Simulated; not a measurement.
# Pr2O3, PBE with spin-orbit coupling: a self-consistent calculation at fixed positions

Program: an electronic-structure code (development build), plane waves with its own PAW datasets. The cell is strained, with displaced atoms. It was generated, and needn't be a real material.

## Input

Lengths are in Å, energies in eV and positions fractional. Keys for the starting density, mixing and convergence are left out.

```yaml
crystal:
  lattice:
    - [3.925873, 0.017606, -0.009408]
    - [-1.94769, 3.460177, 0.007643]
    - [-0.014661, 0.005289, 6.209236]
  atoms:
    - { symbol: Pr, position: [0.33074, 0.664163, 0.253983], spin: 2, spin_axis: [-0.00236, 0.00085, 1.0] }
    - { symbol: Pr, position: [0.682821, 0.340539, 0.755341], spin: -2, spin_axis: [-0.00236, 0.00085, 1.0] }
    - { symbol: O, position: [0.22858, 0.240678, 0.999396] }
    - { symbol: O, position: [0.760847, 0.990836, 0.995015] }
    - { symbol: O, position: [0.00157, 0.748861, 0.003677] }
kpoints:
  mp_grid: { grid: [5, 5, 3], shift: [0.0, 0.5, 0.0] }
magnetization:
  noncollinear: true
  spin_orbit: true
scf:
  occupations: { method: cold, width: 0.0557 }
hamiltonian:
  pseudopotentials: { kind: paw_fr }
  xc: pbe
basis:
  ecutwfc: 420
```

## Result

- Free energy: -15579.5758 eV per cell, -3115.9152 eV per atom (its zero depends on the PAW datasets)
- Energy extrapolated to zero smearing: -15579.5795 eV per cell
- Valence electrons: 44
- k-points at the start of the run: 75
- Spin: spinor wavefunctions
- Total spin moment of the cell: about (0.1, 0.0, -0.1) μB

Electrons near each atom are the smooth valence density's integral over a sphere (radii in Å: Pr 1.40, O 0.95). The spheres may overlap, only waves up to 11 Å⁻¹ are summed, and the values aren't ionic charges. The spin moments are the program's own, under a smooth weight round each atom that overlaps its neighbours', so an atom can show some of a neighbour's spin and they needn't add up to the total.

| Atom | Electrons | Spin moment (x, y, z), μB |
|---|---|---|
| Pr 1 | 10.69 | -0.53, 1.58, 0.11 |
| Pr 2 | 10.72 | 0.62, -1.52, -0.18 |
| O 3 | 5.74 | 0.00, -0.01, 0.00 |
| O 4 | 5.76 | 0.01, -0.01, 0.00 |
| O 5 | 5.77 | 0.01, -0.01, -0.01 |

Long-wave Fourier components of the smooth valence density, as the integral over the cell of the density times exp(-iG·r), in electrons:

| h k l | d, Å | Re | Im |
|---|---|---|---|
| 0 0 1 | 6.209 | 16.9 | 0.07 |
| 0 1 0 | 3.469 | -2.25 | 0.39 |
| 1 0 0 | 3.430 | -0.38 | 0.21 |
| 1 -1 0 | 3.404 | -1.84 | 0.48 |
| 0 0 2 | 3.105 | 1.84 | 0.80 |
| 0 1 1 | 3.031 | 14.3 | 0.00 |
| 0 1 -1 | 3.026 | -5.55 | -0.01 |
| 1 0 -1 | 3.006 | 15.4 | -0.09 |
| 1 0 1 | 2.998 | -5.21 | 0.59 |
| 1 -1 -1 | 2.991 | -4.81 | 0.22 |
| 1 -1 1 | 2.978 | 13.9 | -0.23 |
| 0 1 2 | 2.315 | 7.60 | 0.16 |
| 0 1 -2 | 2.311 | 7.20 | 0.14 |
| 1 0 -2 | 2.305 | 7.60 | 0.18 |

This state isn't known to be the ground state. An open f shell has many self-consistent states, and a run often ends in a higher one.
